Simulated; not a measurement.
# Lu2Si2O7, PBE: a self-consistent calculation at fixed positions

Program: an electronic-structure code (development build), plane waves with its own PAW datasets. The cell is a slab in vacuum. It was generated, and needn't be a real material.

## Input

Lengths are in Å, energies in eV and positions fractional. Keys for the starting density, mixing and convergence are left out.

```yaml
crystal:
  lattice:
    - [7.926764, 0.0, 0.0]
    - [-0.720049, 5.559747, 0.0]
    - [0.0, 0.0, 12.298989]
  atoms:
    - { symbol: Lu, position: [0.690062, 0.839847, 0.225159] }
    - { symbol: Lu, position: [0.92391, 0.387694, 0.131766] }
    - { symbol: Si, position: [0.472307, 0.317057, 0.147129] }
    - { symbol: Si, position: [0.15165, 0.878603, 0.212795] }
    - { symbol: O, position: [0.313847, 0.103896, 0.177174] }
    - { symbol: O, position: [0.417762, 0.400131, 0.019829] }
    - { symbol: O, position: [0.739596, 0.657885, 0.077399] }
    - { symbol: O, position: [0.653537, 0.169607, 0.151076] }
    - { symbol: O, position: [0.137648, 0.703157, 0.132046] }
    - { symbol: O, position: [0.958594, 0.012889, 0.210608] }
    - { symbol: O, position: [0.501183, 0.521072, 0.223201] }
kpoints:
  mp_grid: { grid: [3, 3, 1], shift: [0.0, 0.5, 0.0] }
magnetization:
  spin_polarized: false
scf:
  occupations: { method: fermi_dirac }
  lower_state_search: "off"
hamiltonian:
  pseudopotentials: { kind: paw }
  xc: pbe
basis:
  ecutwfc: 420
```

## Result

- Free energy: -34712.0894 eV per cell, -3155.6445 eV per atom (its zero depends on the PAW datasets)
- Energy extrapolated to zero smearing: -34711.9990 eV per cell
- Valence electrons: 100
- k-points at the start of the run: 5
- Spin: not polarised

Electrons near each atom are the smooth valence density's integral over a sphere (radii in Å: Lu 1.40, Si 1.40, O 0.95). The spheres may overlap, only waves up to 11 Å⁻¹ are summed, and the values aren't ionic charges.

| Atom | Electrons |
|---|---|
| Lu 1 | 23.08 |
| Lu 2 | 22.68 |
| Si 3 | 7.12 |
| Si 4 | 6.35 |
| O 5 | 5.84 |
| O 6 | 5.52 |
| O 7 | 5.51 |
| O 8 | 5.78 |
| O 9 | 5.95 |
| O 10 | 5.71 |
| O 11 | 5.94 |

Long-wave Fourier components of the smooth valence density, as its integral over the cell times exp(-iG·r), in electrons:

| h k l | d, Å | Re | Im |
|---|---|---|---|
| 0 0 1 | 12.299 | 47.1 | -77.6 |
| 1 0 0 | 7.861 | 2.84 | 28.3 |
| 1 0 1 | 6.624 | 30.5 | 6.80 |
| 1 0 -1 | 6.624 | -19.9 | 12.5 |
| 0 0 2 | 6.149 | -33.7 | -59.2 |
| 0 1 0 | 5.560 | -6.26 | 2.72 |
| 0 1 1 | 5.066 | -7.06 | -9.87 |
| 0 1 -1 | 5.066 | -20.1 | -3.80 |
| 1 0 2 | 4.844 | 18.1 | -29.3 |
| 1 0 -2 | 4.844 | -12.6 | -3.70 |
| 1 -1 0 | 4.842 | 5.04 | 8.60 |
| 1 -1 1 | 4.505 | 5.76 | -6.67 |
| 1 -1 -1 | 4.505 | -15.9 | 1.97 |
| 1 1 0 | 4.287 | -15.6 | -4.55 |

This state isn't known to be the ground state.
